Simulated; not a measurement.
# LaZnAg2, PBE: a self-consistent calculation at fixed positions

Program: an electronic-structure code (development build), plane waves with its own PAW datasets. The cell is a known structure type with other elements put in, then strained and with its atoms displaced. It was generated, and needn't be a real material.

## Input

Lengths are in Å, energies in eV and positions fractional. Keys for the starting density, mixing and convergence are left out.

```yaml
crystal:
  lattice:
    - [-0.008758, 3.330308, 3.330726]
    - [3.312237, 0.000861, 3.321108]
    - [3.318033, 3.326486, -0.004936]
  atoms:
    - { symbol: La, position: [0.025207, 0.002592, 0.965196] }
    - { symbol: Zn, position: [0.50761, 0.489761, 0.512882] }
    - { symbol: Ag, position: [0.248865, 0.275441, 0.245186] }
    - { symbol: Ag, position: [0.750041, 0.71869, 0.762686] }
kpoints:
  mp_grid: { grid: [5, 5, 5], shift: [0.5, 0.5, 0.5] }
magnetization:
  spin_polarized: false
scf:
  occupations: { method: cold, width: 0.0116 }
  lower_state_search: "off"
hamiltonian:
  pseudopotentials: { kind: paw }
  xc: pbe
basis:
  ecutwfc: 420
```

## Result

- Free energy: -24749.9008 eV per cell, -6187.4752 eV per atom (its zero depends on the PAW datasets)
- Energy extrapolated to zero smearing: -24749.9008 eV per cell
- Valence electrons: 61
- k-points at the start of the run: 63
- Spin: not polarised

Electrons near each atom are the smooth valence density's integral over a sphere (radii in Å: La 1.40, Zn 1.40, Ag 1.40). The spheres may overlap, only waves up to 11 Å⁻¹ are summed, and the values aren't ionic charges.

| Atom | Electrons |
|---|---|
| La 1 | 8.49 |
| Zn 2 | 11.27 |
| Ag 3 | 18.28 |
| Ag 4 | 18.28 |

Long-wave Fourier components of the smooth valence density, as its integral over the cell times exp(-iG·r), in electrons:

| h k l | d, Å | Re | Im |
|---|---|---|---|
| 1 0 0 | 3.848 | -3.71 | -0.45 |
| 0 0 1 | 3.842 | -2.26 | 1.98 |
| 1 1 1 | 3.835 | -0.25 | 0.85 |
| 0 1 0 | 3.833 | -8.96 | -0.80 |
| 1 1 0 | 3.328 | -13.1 | -1.26 |
| 1 0 1 | 3.328 | -13.5 | -0.29 |
| 0 1 1 | 3.320 | -13.3 | 0.97 |
| 1 0 -1 | 2.356 | 29.6 | -0.04 |
| 2 1 1 | 2.355 | 29.7 | -1.06 |
| 0 1 -1 | 2.352 | 29.1 | 1.36 |
| 1 -1 0 | 2.351 | 29.4 | -1.43 |
| 1 1 2 | 2.349 | 29.6 | -1.00 |
| 1 2 1 | 2.345 | 28.8 | 0.36 |
| 2 1 0 | 2.010 | -2.17 | -0.20 |

This state isn't known to be the ground state.
